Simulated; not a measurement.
# Cr6Os2, PBE +U with spin-orbit coupling: a self-consistent calculation at fixed positions

Program: an electronic-structure code (development build), plane waves with its own PAW datasets. The cell matches entry 1525450 of the Crystallography Open Database, at 1.033 times its volume per atom.

## Input

Lengths are in Å, energies in eV and positions fractional. Keys for the starting density, mixing and convergence are left out.

```yaml
crystal:
  lattice:
    - [4.72825, 0.0, 0.0]
    - [0.0, 4.72825, 0.0]
    - [0.0, 0.0, 4.72825]
  atoms:
    - { symbol: Cr, position: [0.25, 0.0, 0.5], spin: 3, spin_axis: [0.0, 0.0, 1.0] }
    - { symbol: Cr, position: [0.5, 0.75, 0.0], spin: 3, spin_axis: [0.0, 0.0, 1.0] }
    - { symbol: Cr, position: [0.75, 0.0, 0.5], spin: 3, spin_axis: [0.0, 0.0, 1.0] }
    - { symbol: Cr, position: [0.5, 0.25, 0.0], spin: 3, spin_axis: [0.0, 0.0, 1.0] }
    - { symbol: Cr, position: [0.0, 0.5, 0.75], spin: 3, spin_axis: [0.0, 0.0, 1.0] }
    - { symbol: Cr, position: [0.0, 0.5, 0.25], spin: 3, spin_axis: [0.0, 0.0, 1.0] }
    - { symbol: Os, position: [0.0, 0.0, 0.0], spin: 2, spin_axis: [0.0, 0.0, 1.0] }
    - { symbol: Os, position: [0.5, 0.5, 0.5], spin: 2, spin_axis: [0.0, 0.0, 1.0] }
kpoints:
  mp_grid: { grid: [4, 4, 4], shift: [0.5, 0.5, 0.5] }
magnetization:
  noncollinear: true
  spin_orbit: true
scf:
  occupations: { method: fermi_dirac }
hamiltonian:
  pseudopotentials: { kind: paw_fr }
  xc: pbe
  hubbard:
    projectors: all-electron-ortho-atomic
    sites: [{ species: Cr, l: d, u: 3.39, j: 0.69 }]
basis:
  ecutwfc: 420
```

## Result

- Free energy: -43079.0877 eV per cell, -5384.8860 eV per atom (its zero depends on the PAW datasets)
- Energy extrapolated to zero smearing: -43078.9627 eV per cell
- Valence electrons: 116
- k-points at the start of the run: 64 (the crystal's symmetry wasn't imposed)
- Spin: spinor wavefunctions
- Total spin moment of the cell: about (0.0, 0.0, 0.0) μB

Electrons near each atom are the smooth valence density's integral over a sphere (radii in Å: Cr 1.40, Os 1.40). The spheres may overlap, only waves up to 11 Å⁻¹ are summed, and the values aren't ionic charges. The spin moments are the program's own, under a smooth weight round each atom that overlaps its neighbours', so an atom can show some of a neighbour's spin and they needn't add up to the total.

| Atom | Electrons | Spin moment (x, y, z), μB |
|---|---|---|
| Cr 1 | 13.74 | 0.00, 0.00, -2.62 |
| Cr 2 | 13.74 | 0.00, 0.00, 2.62 |
| Cr 3 | 13.74 | 0.00, 0.00, 2.62 |
| Cr 4 | 13.74 | 0.00, 0.00, -2.62 |
| Cr 5 | 13.74 | -1.84, -1.85, 0.00 |
| Cr 6 | 13.74 | 1.84, 1.85, 0.00 |
| Os 7 | 15.14 | 0.00, 0.00, 0.00 |
| Os 8 | 15.14 | 0.00, 0.00, 0.00 |

Eigenvalues of the Hubbard occupation matrices (spin and orbital together):

- Cr 1 3d: 0.13 0.17 0.18 0.19 0.21 0.77 0.79 0.81 0.91 0.91
- Cr 2 3d: 0.13 0.17 0.18 0.19 0.21 0.77 0.79 0.81 0.91 0.91
- Cr 3 3d: 0.13 0.17 0.18 0.19 0.21 0.77 0.79 0.81 0.91 0.91
- Cr 4 3d: 0.13 0.17 0.18 0.19 0.21 0.77 0.79 0.81 0.91 0.91
- Cr 5 3d: 0.13 0.18 0.18 0.19 0.21 0.78 0.78 0.80 0.90 0.92
- Cr 6 3d: 0.13 0.18 0.18 0.19 0.21 0.78 0.78 0.80 0.90 0.92

Long-wave Fourier components of the smooth valence density, as its integral over the cell times exp(-iG·r), in electrons:

| h k l | d, Å | Re | Im |
|---|---|---|---|
| 0 1 1 | 3.343 | 0.06 | 0.00 |
| 0 1 -1 | 3.343 | 0.06 | 0.00 |
| 1 0 1 | 3.343 | 0.06 | 0.00 |
| 1 0 -1 | 3.343 | 0.06 | 0.00 |
| 1 1 0 | 3.343 | 0.05 | 0.00 |
| 1 -1 0 | 3.343 | 0.08 | 0.00 |
| 0 0 2 | 2.364 | 29.1 | 0.00 |
| 0 2 0 | 2.364 | 29.1 | 0.00 |
| 2 0 0 | 2.364 | 29.1 | 0.00 |
| 0 1 2 | 2.115 | 28.1 | 0.00 |
| 0 1 -2 | 2.115 | 28.1 | 0.00 |
| 0 2 1 | 2.115 | -28.1 | 0.00 |
| 0 2 -1 | 2.115 | -28.1 | 0.00 |
| 1 0 2 | 2.115 | -28.1 | 0.00 |

This state isn't known to be the ground state.
